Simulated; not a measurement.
# LiMg, a composed functional: a self-consistent calculation at fixed positions

Program: an electronic-structure code (development build), plane waves with its own PAW datasets. The system is an isolated atom, molecule or cluster in a periodic box.

## Input

Lengths are in Å, energies in eV and positions fractional. Keys for the starting density, mixing and convergence are left out.

```yaml
crystal:
  lattice:
    - [9.804375, 0.0, 0.0]
    - [0.0, 12.123267, 0.0]
    - [0.0, 0.0, 14.141876]
  atoms:
    - { symbol: Li, position: [0.699657, 0.669157, 0.109893] }
    - { symbol: Mg, position: [0.743076, 0.547429, 0.286159] }
kpoints:
  mp_grid: { grid: [1, 1, 1], shift: [0.0, 0.0, 0.0] }
magnetization:
  spin_polarized: false
scf:
  occupations: { method: fermi_dirac, width: 0.0228 }
  lower_state_search: "off"
hamiltonian:
  pseudopotentials: { kind: paw }
  xc: { exchange: rpw86, correlation: pbe }
basis:
  ecutwfc: 420
```

## Result

- Free energy: -2137.0281 eV per cell, -1068.5140 eV per atom (its zero depends on the PAW datasets)
- Energy extrapolated to zero smearing: -2137.0123 eV per cell
- Valence electrons: 13
- k-points at the start of the run: 1
- Spin: not polarised

Electrons near each atom are the smooth valence density's integral over a sphere (radii in Å: Li 1.40, Mg 1.40). The spheres may overlap, only waves up to 11 Å⁻¹ are summed, and the values aren't ionic charges.

| Atom | Electrons |
|---|---|
| Li 1 | 2.29 |
| Mg 2 | 8.74 |

Long-wave Fourier components of the smooth valence density, as its integral over the cell times exp(-iG·r), in electrons:

| h k l | d, Å | Re | Im |
|---|---|---|---|
| 0 0 1 | 14.142 | -0.04 | -11.3 |
| 0 1 0 | 12.123 | -10.6 | 5.27 |
| 1 0 0 | 9.804 | -1.25 | 12.1 |
| 0 1 1 | 9.204 | 5.25 | 10.8 |
| 0 1 -1 | 9.204 | -3.16 | -8.46 |
| 1 0 1 | 8.057 | 10.1 | 0.70 |
| 1 0 -1 | 8.057 | -11.2 | -1.13 |
| 1 1 0 | 7.623 | -4.06 | -10.9 |
| 1 -1 0 | 7.623 | 5.60 | -9.23 |
| 0 0 2 | 7.071 | -7.75 | 1.51 |
| 1 1 1 | 6.710 | -10.5 | 3.89 |
| 1 1 -1 | 6.710 | 8.95 | -2.72 |
| 1 -1 1 | 6.710 | -7.43 | -2.98 |
| 1 -1 -1 | 6.710 | 9.82 | 6.08 |

This state isn't known to be the ground state.
